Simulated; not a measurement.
# DyGe2, a composed functional: a self-consistent calculation at fixed positions

Program: an electronic-structure code (development build), plane waves with its own PAW datasets. The cell is a known structure type with other elements put in, at an estimated volume. It was generated, and needn't be a real material.

## Input

Lengths are in Å, energies in eV and positions fractional. Keys for the starting density, mixing and convergence are left out.

```yaml
crystal:
  lattice:
    - [1.935593, 3.352544, 0.0]
    - [-1.935593, 3.352544, 0.0]
    - [0.0, 0.0, 4.521095]
  atoms:
    - { symbol: Dy, position: [0.0, 0.0, 0.0] }
    - { symbol: Ge, position: [0.3333, 0.3334, 0.5] }
    - { symbol: Ge, position: [0.6666, 0.6667, 0.5] }
kpoints:
  mp_grid: { grid: [3, 3, 3], shift: [0, 0, 0] }
magnetization:
  spin_polarized: false
scf:
  occupations: { method: fermi_dirac }
hamiltonian:
  pseudopotentials: { kind: paw }
  xc:
    exchange: pbe
    correlation: pbe
    exx: { coeff: 0.357, omega: 0.198 }
basis:
  ecutwfc: 420
```

## Result

The hybrid ran on the mesh above. Its free energy and density were then corrected to a 5×5×4 mesh, by adding the change that a PBE run showed between the two meshes.

- Free energy: -19193.6283 eV per cell, -6397.8761 eV per atom (its zero depends on the PAW datasets)
- Valence electrons: 48
- k-points at the start of the run: 8
- Spin: not polarised

Electrons near each atom are the smooth valence density's integral over a sphere (radii in Å: Dy 1.40, Ge 1.40). The spheres may overlap, only waves up to 11 Å⁻¹ are summed, and the values aren't ionic charges.

| Atom | Electrons |
|---|---|
| Dy 1 | 18.10 |
| Ge 2 | 13.54 |
| Ge 3 | 13.54 |

Long-wave Fourier components of the smooth valence density, as its integral over the cell times exp(-iG·r), in electrons:

| h k l | d, Å | Re | Im |
|---|---|---|---|
| 0 0 1 | 4.521 | -7.28 | 0.00 |
| 0 1 0 | 3.353 | 3.37 | 0.00 |
| 1 0 0 | 3.353 | 3.37 | 0.00 |
| 1 1 0 | 3.353 | 3.37 | 0.00 |
| 0 1 1 | 2.693 | 20.9 | 0.00 |
| 0 1 -1 | 2.693 | 20.9 | 0.00 |
| 1 0 1 | 2.693 | 20.9 | 0.00 |
| 1 0 -1 | 2.693 | 20.9 | 0.00 |
| 1 1 1 | 2.693 | 20.9 | 0.00 |
| 1 1 -1 | 2.693 | 20.9 | 0.00 |
| 0 0 2 | 2.260 | 25.9 | 0.00 |
| 1 -1 0 | 1.936 | 22.6 | 0.01 |
| 2 1 0 | 1.936 | 22.6 | 0.00 |
| 1 2 0 | 1.936 | 22.6 | 0.00 |

This state isn't known to be the ground state.
